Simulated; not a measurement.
# Cu2Ga2S4, PBE +U: a self-consistent calculation at fixed positions

Program: an electronic-structure code (development build), plane waves with its own PAW datasets. The cell is a known structure type with other elements put in, then strained and with its atoms displaced. It was generated, and needn't be a real material.

## Input

Lengths are in Å, energies in eV and positions fractional. Keys for the starting density, mixing and convergence are left out.

```yaml
crystal:
  lattice:
    - [-0.091839, 5.345353, 0.125233]
    - [5.268778, -0.091839, -0.079761]
    - [2.666724, 2.503889, -5.287442]
  atoms:
    - { symbol: Cu, position: [0.972416, 0.017631, 0.030097] }
    - { symbol: Cu, position: [0.732734, 0.240137, 0.479963] }
    - { symbol: Ga, position: [0.475009, 0.495408, 0.028658] }
    - { symbol: Ga, position: [0.27207, 0.752216, 0.493372] }
    - { symbol: S, position: [0.355738, 0.394447, 0.745995] }
    - { symbol: S, position: [0.684177, 0.176648, 0.226867] }
    - { symbol: S, position: [0.809349, 0.871953, 0.751046] }
    - { symbol: S, position: [0.161427, 0.612692, 0.203027] }
kpoints:
  mp_grid: { grid: [4, 4, 4], shift: [0.0, 0.0, 0.5] }
magnetization:
  spin_polarized: false
scf:
  occupations: { method: cold, width: 0.0106 }
  lower_state_search: "off"
hamiltonian:
  pseudopotentials: { kind: paw }
  xc: pbe
  hubbard:
    projectors: all-electron-ortho-atomic
    sites: [{ species: Cu, l: d, u_eff: 5.12 }]
basis:
  ecutwfc: 420
```

## Result

- Free energy: -24424.9284 eV per cell, -3053.1161 eV per atom (its zero depends on the PAW datasets)
- Energy extrapolated to zero smearing: -24424.9284 eV per cell
- Valence electrons: 88
- k-points at the start of the run: 32
- Spin: not polarised

Electrons near each atom are the smooth valence density's integral over a sphere (radii in Å: Cu 1.40, Ga 1.40, S 1.32). The spheres may overlap, only waves up to 11 Å⁻¹ are summed, and the values aren't ionic charges.

| Atom | Electrons |
|---|---|
| Cu 1 | 18.82 |
| Cu 2 | 19.25 |
| Ga 3 | 12.91 |
| Ga 4 | 12.06 |
| S 5 | 5.54 |
| S 6 | 6.00 |
| S 7 | 5.47 |
| S 8 | 5.69 |

Eigenvalues of the Hubbard occupation matrices (for one spin):

- Cu 1 3d: 0.98 0.98 0.99 0.99 0.99
- Cu 2 3d: 0.97 0.98 0.98 0.99 0.99

Long-wave Fourier components of the smooth valence density, as the integral over the cell of the density times exp(-iG·r), in electrons:

| h k l | d, Å | Re | Im |
|---|---|---|---|
| 0 0 1 | 5.304 | 1.62 | -7.55 |
| 1 0 0 | 4.859 | 2.00 | 8.24 |
| 0 1 1 | 4.771 | 0.33 | 3.62 |
| 1 0 1 | 4.684 | 11.2 | -7.53 |
| 0 1 0 | 4.663 | 5.36 | -8.74 |
| 1 -1 0 | 3.813 | -0.78 | 9.88 |
| 1 1 1 | 3.687 | 0.47 | -8.34 |
| 1 -1 -1 | 3.178 | 45.8 | -3.84 |
| 1 1 0 | 3.044 | 48.0 | 13.6 |
| 1 -1 1 | 3.021 | 45.1 | 13.1 |
| 1 0 -1 | 3.012 | 7.00 | -2.88 |
| 1 1 2 | 3.011 | 46.5 | -10.7 |
| 0 1 2 | 2.975 | 9.26 | -7.35 |
| 0 1 -1 | 2.897 | 6.75 | 4.60 |

This state isn't known to be the ground state.
